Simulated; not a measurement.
# BiIr2P2, r2SCAN: a self-consistent calculation at fixed positions

Program: an electronic-structure code (development build), plane waves with its own PAW datasets. The cell is a known structure type with other elements put in, at an estimated volume. It was generated, and needn't be a real material.

## Input

Lengths are in Å, energies in eV and positions fractional. Keys for the starting density, mixing and convergence are left out.

```yaml
crystal:
  lattice:
    - [0.0, 3.898817, 0.0]
    - [3.898817, 0.0, 0.0]
    - [1.949409, 1.949409, -6.517771]
  atoms:
    - { symbol: Bi, position: [0.0, 0.0, 0.0] }
    - { symbol: Ir, position: [0.75, 0.25, 0.5] }
    - { symbol: Ir, position: [0.25, 0.75, 0.5] }
    - { symbol: P, position: [0.36, 0.36, 0.28] }
    - { symbol: P, position: [0.64, 0.64, 0.72] }
kpoints:
  mp_grid: { grid: [5, 5, 3], shift: [0.0, 0.0, 0.0] }
magnetization:
  spin_polarized: false
scf:
  occupations: { method: gaussian, width: 0.0132 }
  lower_state_search: "off"
hamiltonian:
  pseudopotentials: { kind: paw }
  xc: r2scan
basis:
  ecutwfc: 500
```

## Result

- Free energy: -37826.8777 eV per cell, -7565.3755 eV per atom (its zero depends on the PAW datasets)
- Energy extrapolated to zero smearing: -37826.8774 eV per cell
- Valence electrons: 59
- k-points at the start of the run: 24
- Spin: not polarised

Electrons near each atom are the smooth valence density's integral over a sphere (radii in Å: Bi 1.40, Ir 1.40, P 1.39). The spheres may overlap, only waves up to 11 Å⁻¹ are summed, and the values aren't ionic charges.

| Atom | Electrons |
|---|---|
| Bi 1 | 12.59 |
| Ir 2 | 16.23 |
| Ir 3 | 16.23 |
| P 4 | 4.83 |
| P 5 | 4.83 |

Long-wave Fourier components of the smooth valence density, as its integral over the cell times exp(-iG·r), in electrons:

| h k l | d, Å | Re | Im |
|---|---|---|---|
| 0 0 1 | 6.518 | -18.8 | 0.00 |
| 0 1 0 | 3.735 | 6.28 | 0.00 |
| 0 1 1 | 3.735 | 6.28 | 0.00 |
| 1 0 0 | 3.735 | 6.28 | 0.00 |
| 1 0 1 | 3.735 | 6.28 | 0.00 |
| 0 0 2 | 3.259 | 26.2 | 0.00 |
| 0 1 2 | 2.902 | 10.3 | 0.00 |
| 0 1 -1 | 2.902 | 10.3 | 0.00 |
| 1 0 2 | 2.902 | 10.3 | 0.00 |
| 1 0 -1 | 2.902 | 10.3 | 0.00 |
| 1 1 1 | 2.757 | -8.35 | 0.00 |
| 1 -1 0 | 2.757 | -8.37 | 0.00 |
| 1 1 2 | 2.539 | 22.6 | 0.00 |
| 1 -1 1 | 2.539 | 22.5 | 0.00 |

This state isn't known to be the ground state.
